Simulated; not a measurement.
# O4P4, PBE: a self-consistent calculation at fixed positions

Program: an electronic-structure code (development build), plane waves with its own PAW datasets. The cell is a known structure type with other elements put in, then strained and with its atoms displaced. It was generated, and needn't be a real material.

## Input

Lengths are in Å, energies in eV and positions fractional. Keys for the starting density, mixing and convergence are left out.

```yaml
crystal:
  lattice:
    - [5.636944, -0.000297, 0.000207]
    - [-0.000275, 5.207642, 0.000321]
    - [0.000115, 0.000193, 3.134844]
  atoms:
    - { symbol: O, position: [0.167254, 0.997534, 0.212411] }
    - { symbol: O, position: [0.829782, 0.954061, 0.685588] }
    - { symbol: O, position: [0.630794, 0.501579, 0.726857] }
    - { symbol: O, position: [0.330009, 0.529385, 0.240542] }
    - { symbol: P, position: [0.571533, 0.191983, 0.261974] }
    - { symbol: P, position: [0.439811, 0.814574, 0.743133] }
    - { symbol: P, position: [0.117549, 0.298534, 0.643579] }
    - { symbol: P, position: [0.899576, 0.669362, 0.295251] }
kpoints:
  mp_grid: { grid: [3, 4, 6], shift: [0.5, 0.5, 0.0] }
magnetization:
  spin_polarized: false
scf:
  occupations: { method: fermi_dirac }
  lower_state_search: "off"
hamiltonian:
  pseudopotentials: { kind: paw }
  xc: pbe
basis:
  ecutwfc: 420
```

## Result

- Free energy: -5280.0611 eV per cell, -660.0076 eV per atom (its zero depends on the PAW datasets)
- Energy extrapolated to zero smearing: -5280.0058 eV per cell
- Valence electrons: 44
- k-points at the start of the run: 36
- Spin: not polarised

Electrons near each atom are the smooth valence density's integral over a sphere (radii in Å: O 0.95, P 1.39). The spheres may overlap, only waves up to 11 Å⁻¹ are summed, and the values aren't ionic charges.

| Atom | Electrons |
|---|---|
| O 1 | 5.49 |
| O 2 | 5.52 |
| O 3 | 5.56 |
| O 4 | 5.52 |
| P 5 | 4.12 |
| P 6 | 4.34 |
| P 7 | 4.17 |
| P 8 | 4.25 |

Long-wave Fourier components of the smooth valence density, as its integral over the cell times exp(-iG·r), in electrons:

| h k l | d, Å | Re | Im |
|---|---|---|---|
| 1 0 0 | 5.637 | -2.03 | -0.81 |
| 0 1 0 | 5.208 | -0.19 | 2.30 |
| 1 -1 0 | 3.825 | 8.55 | 0.06 |
| 1 1 0 | 3.825 | 5.71 | 0.52 |
| 0 0 1 | 3.135 | -2.83 | -0.58 |
| 2 0 0 | 2.818 | -4.45 | -0.84 |
| 1 0 1 | 2.740 | -11.7 | -3.82 |
| 1 0 -1 | 2.740 | 10.2 | -1.31 |
| 0 1 1 | 2.686 | -0.41 | 0.00 |
| 0 1 -1 | 2.686 | 0.66 | 0.18 |
| 0 2 0 | 2.604 | 12.1 | 0.58 |
| 2 -1 0 | 2.479 | 3.07 | 1.04 |
| 2 1 0 | 2.479 | -5.56 | -0.47 |
| 1 1 1 | 2.425 | 2.08 | -2.44 |

This state isn't known to be the ground state.
